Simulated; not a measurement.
# La6Ni4Ga6, r2SCAN: a self-consistent calculation at fixed positions

Program: an electronic-structure code (development build), plane waves with its own PAW datasets. The cell is a known structure type with other elements put in, then strained and with its atoms displaced. It was generated, and needn't be a real material.

## Input

Lengths are in Å, energies in eV and positions fractional. Keys for the starting density, mixing and convergence are left out.

```yaml
crystal:
  lattice:
    - [-0.073977, 3.992746, 0.023393]
    - [8.339439, -2.151722, -0.122604]
    - [1.54846, -0.084388, -9.744965]
  atoms:
    - { symbol: La, position: [0.38183, 0.764445, 0.500447] }
    - { symbol: La, position: [0.611088, 0.240901, 0.506447] }
    - { symbol: La, position: [0.676276, 0.367056, 0.853439] }
    - { symbol: La, position: [0.318908, 0.627098, 0.149177] }
    - { symbol: La, position: [0.442151, 0.927449, 0.837809] }
    - { symbol: La, position: [0.535447, 0.067284, 0.167176] }
    - { symbol: Ni, position: [0.76584, 0.537143, 0.599922] }
    - { symbol: Ni, position: [0.235011, 0.447961, 0.397266] }
    - { symbol: Ga, position: [0.080028, 0.136521, 0.945024] }
    - { symbol: Ga, position: [0.959331, 0.853453, 0.047593] }
    - { symbol: Ni, position: [0.309376, 0.596751, 0.87582] }
    - { symbol: Ni, position: [0.691417, 0.390534, 0.1272] }
    - { symbol: Ga, position: [0.984692, 0.965259, 0.615629] }
    - { symbol: Ga, position: [0.057493, 0.053291, 0.377912] }
    - { symbol: Ga, position: [0.105104, 0.19008, 0.708268] }
    - { symbol: Ga, position: [0.914938, 0.806061, 0.28124] }
kpoints:
  mp_grid: { grid: [5, 3, 2], shift: [0.0, 0.5, 0.5] }
magnetization:
  spin_polarized: false
scf:
  occupations: { method: fermi_dirac }
  lower_state_search: "off"
hamiltonian:
  pseudopotentials: { kind: paw }
  xc: r2scan
basis:
  ecutwfc: 500
```

## Result

- Free energy: -83706.0448 eV per cell, -5231.6278 eV per atom (its zero depends on the PAW datasets)
- Energy extrapolated to zero smearing: -83705.8142 eV per cell
- Valence electrons: 216
- k-points at the start of the run: 15
- Spin: not polarised

Electrons near each atom are the smooth valence density's integral over a sphere (radii in Å: La 1.40, Ni 1.38, Ga 1.40). The spheres may overlap, only waves up to 11 Å⁻¹ are summed, and the values aren't ionic charges.

| Atom | Electrons |
|---|---|
| La 1 | 8.39 |
| La 2 | 8.51 |
| La 3 | 8.51 |
| La 4 | 8.50 |
| La 5 | 8.50 |
| La 6 | 8.48 |
| Ni 7 | 17.45 |
| Ni 8 | 17.45 |
| Ga 9 | 12.63 |
| Ga 10 | 12.67 |
| Ni 11 | 17.45 |
| Ni 12 | 17.46 |
| Ga 13 | 12.61 |
| Ga 14 | 12.50 |
| Ga 15 | 12.67 |
| Ga 16 | 12.55 |

Long-wave Fourier components of the smooth valence density, as its integral over the cell times exp(-iG·r), in electrons:

| h k l | d, Å | Re | Im |
|---|---|---|---|
| 0 0 1 | 9.723 | -1.63 | -0.32 |
| 0 1 0 | 8.178 | -7.35 | -3.43 |
| 0 1 1 | 6.858 | 9.57 | 3.03 |
| 0 1 -1 | 5.793 | -4.47 | 2.48 |
| 0 0 2 | 4.862 | 12.2 | -0.59 |
| 0 1 2 | 4.530 | -5.10 | -0.04 |
| 0 2 0 | 4.089 | 26.9 | 0.99 |
| 0 2 1 | 4.021 | 12.4 | 2.92 |
| 1 -1 0 | 3.908 | 28.6 | -6.57 |
| 0 1 -2 | 3.898 | -4.67 | 0.66 |
| 1 0 0 | 3.846 | 23.3 | -7.17 |
| 1 -1 -1 | 3.693 | -2.68 | -1.99 |
| 1 0 1 | 3.613 | -3.15 | -0.76 |
| 1 -1 1 | 3.563 | -21.8 | 0.27 |

This state isn't known to be the ground state.
